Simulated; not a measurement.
# Ca4Si4Ge4, PBE: a self-consistent calculation at fixed positions

Program: an electronic-structure code (development build), plane waves with its own PAW datasets. The cell is a known structure type with other elements put in, at an estimated volume. It was generated, and needn't be a real material.

## Input

Lengths are in Å, energies in eV and positions fractional. Keys for the starting density, mixing and convergence are left out.

```yaml
crystal:
  lattice:
    - [4.208543, 0.0, 0.0]
    - [-2.104271, 3.644708, 0.0]
    - [0.0, 0.0, 17.247555]
  atoms:
    - { symbol: Ca, position: [0.0, 0.0, 0.25] }
    - { symbol: Ca, position: [0.0, 0.0, 0.75] }
    - { symbol: Si, position: [0.3333, 0.6667, 0.1467] }
    - { symbol: Si, position: [0.6666, 0.3333, 0.6467] }
    - { symbol: Si, position: [0.3333, 0.6667, 0.3533] }
    - { symbol: Si, position: [0.6667, 0.3334, 0.8533] }
    - { symbol: Ge, position: [0.3333, 0.6667, 0.6145] }
    - { symbol: Ge, position: [0.6666, 0.3333, 0.1145] }
    - { symbol: Ge, position: [0.3333, 0.6667, 0.8855] }
    - { symbol: Ge, position: [0.6667, 0.3334, 0.3855] }
    - { symbol: Ca, position: [0.0, 0.0, 0.0] }
    - { symbol: Ca, position: [0.0, 0.0, 0.5] }
kpoints:
  mp_grid: { grid: [5, 5, 1], shift: [0.0, 0.0, 0.0] }
magnetization:
  spin_polarized: false
scf:
  occupations: { method: fermi_dirac, width: 0.0271 }
  lower_state_search: "off"
hamiltonian:
  pseudopotentials: { kind: paw }
  xc: pbe
basis:
  ecutwfc: 420
```

## Result

- Free energy: -26994.6727 eV per cell, -2249.5561 eV per atom (its zero depends on the PAW datasets)
- Energy extrapolated to zero smearing: -26994.6633 eV per cell
- Valence electrons: 112
- k-points at the start of the run: 9
- Spin: not polarised

Electrons near each atom are the smooth valence density's integral over a sphere (radii in Å: Ca 1.40, Si 1.40, Ge 1.40). The spheres may overlap, only waves up to 11 Å⁻¹ are summed, and the values aren't ionic charges.

| Atom | Electrons |
|---|---|
| Ca 1 | 8.48 |
| Ca 2 | 8.48 |
| Si 3 | 3.31 |
| Si 4 | 3.31 |
| Si 5 | 3.31 |
| Si 6 | 3.31 |
| Ge 7 | 13.02 |
| Ge 8 | 13.02 |
| Ge 9 | 13.02 |
| Ge 10 | 13.02 |
| Ca 11 | 8.45 |
| Ca 12 | 8.45 |

Long-wave Fourier components of the smooth valence density, as its integral over the cell times exp(-iG·r), in electrons:

| h k l | d, Å | Re | Im |
|---|---|---|---|
| 0 0 2 | 8.624 | 3.23 | 0.00 |
| 0 0 4 | 4.312 | -22.7 | 0.00 |
| 0 1 0 | 3.645 | 1.02 | 0.00 |
| 1 0 0 | 3.645 | 1.02 | 0.00 |
| 1 -1 0 | 3.645 | 1.01 | -0.01 |
| 1 0 1 | 3.566 | 19.7 | 0.00 |
| 1 0 -1 | 3.566 | -19.7 | -0.01 |
| 0 1 1 | 3.566 | -19.7 | 0.00 |
| 0 1 -1 | 3.566 | 19.7 | -0.01 |
| 1 -1 1 | 3.566 | -19.7 | -0.01 |
| 1 -1 -1 | 3.566 | 19.7 | 0.01 |
| 1 0 2 | 3.357 | -2.02 | 0.01 |
| 1 0 -2 | 3.357 | -2.02 | -0.01 |
| 0 1 2 | 3.357 | -2.02 | -0.01 |

This state isn't known to be the ground state.
